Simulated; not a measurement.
# Si2Os2Ho, PBE: a self-consistent calculation at fixed positions

Program: an electronic-structure code (development build), plane waves with its own PAW datasets. The cell is strained, with displaced atoms. It was generated, and needn't be a real material.

## Input

Lengths are in Å, energies in eV and positions fractional. Keys for the starting density, mixing and convergence are left out.

```yaml
crystal:
  lattice:
    - [0.000278, 4.044242, 0.000664]
    - [4.039857, 0.000278, 0.001149]
    - [2.018722, 2.021483, -4.739681]
  atoms:
    - { symbol: Si, position: [0.360036, 0.405969, 0.227983] }
    - { symbol: Si, position: [0.62828, 0.629823, 0.783087] }
    - { symbol: Os, position: [0.709671, 0.228318, 0.555409], spin: 2.0 }
    - { symbol: Os, position: [0.203695, 0.726334, 0.497796], spin: -2.0 }
    - { symbol: Ho, position: [0.067728, 0.003965, 0.998875], spin: 4.0 }
kpoints:
  mp_grid: { grid: [5, 5, 4], shift: [0.0, 0.0, 0.0] }
magnetization:
  spin_polarized: true
scf:
  occupations: { method: tetrahedron }
hamiltonian:
  pseudopotentials: { kind: paw }
  xc: pbe
basis:
  ecutwfc: 420
```

## Result

- Free energy: -35360.9875 eV per cell, -7072.1975 eV per atom (its zero depends on the PAW datasets)
- Valence electrons: 61
- k-points at the start of the run: 51
- Spin: collinear
- Total spin moment of the cell: about 3.8 μB

Electrons near each atom are the smooth valence density's integral over a sphere (radii in Å: Si 1.40, Os 1.40, Ho 1.40). The spheres may overlap, only waves up to 11 Å⁻¹ are summed, and the values aren't ionic charges. The spin moments are the program's own, from other spheres that don't overlap.

| Atom | Electrons | Spin moment, μB |
|---|---|---|
| Si 1 | 4.28 | 0.00 |
| Si 2 | 4.71 | 0.00 |
| Os 3 | 15.27 | 0.02 |
| Os 4 | 15.29 | 0.02 |
| Ho 5 | 19.09 | 3.73 |

Long-wave Fourier components of the smooth valence density, as its integral over the cell times exp(-iG·r), in electrons:

| h k l | d, Å | Re | Im |
|---|---|---|---|
| 0 0 1 | 4.741 | -6.56 | 4.26 |
| 1 0 0 | 3.720 | 12.0 | -6.37 |
| 1 0 1 | 3.720 | 6.59 | -6.78 |
| 0 1 0 | 3.717 | 12.6 | -0.07 |
| 0 1 1 | 3.716 | 16.8 | 0.02 |
| 1 1 1 | 2.858 | -2.74 | -10.1 |
| 1 -1 0 | 2.858 | -3.28 | -7.05 |
| 1 0 -1 | 2.491 | 13.4 | -3.80 |
| 0 1 -1 | 2.490 | 9.75 | -1.21 |
| 1 0 2 | 2.490 | 16.5 | -5.02 |
| 0 1 2 | 2.489 | 6.97 | 0.76 |
| 1 1 0 | 2.449 | 23.3 | 0.79 |
| 1 -1 1 | 2.448 | 24.8 | -4.87 |
| 1 -1 -1 | 2.447 | 23.9 | -0.46 |

This state isn't known to be the ground state. An open f shell has many self-consistent states, and a run often ends in a higher one.
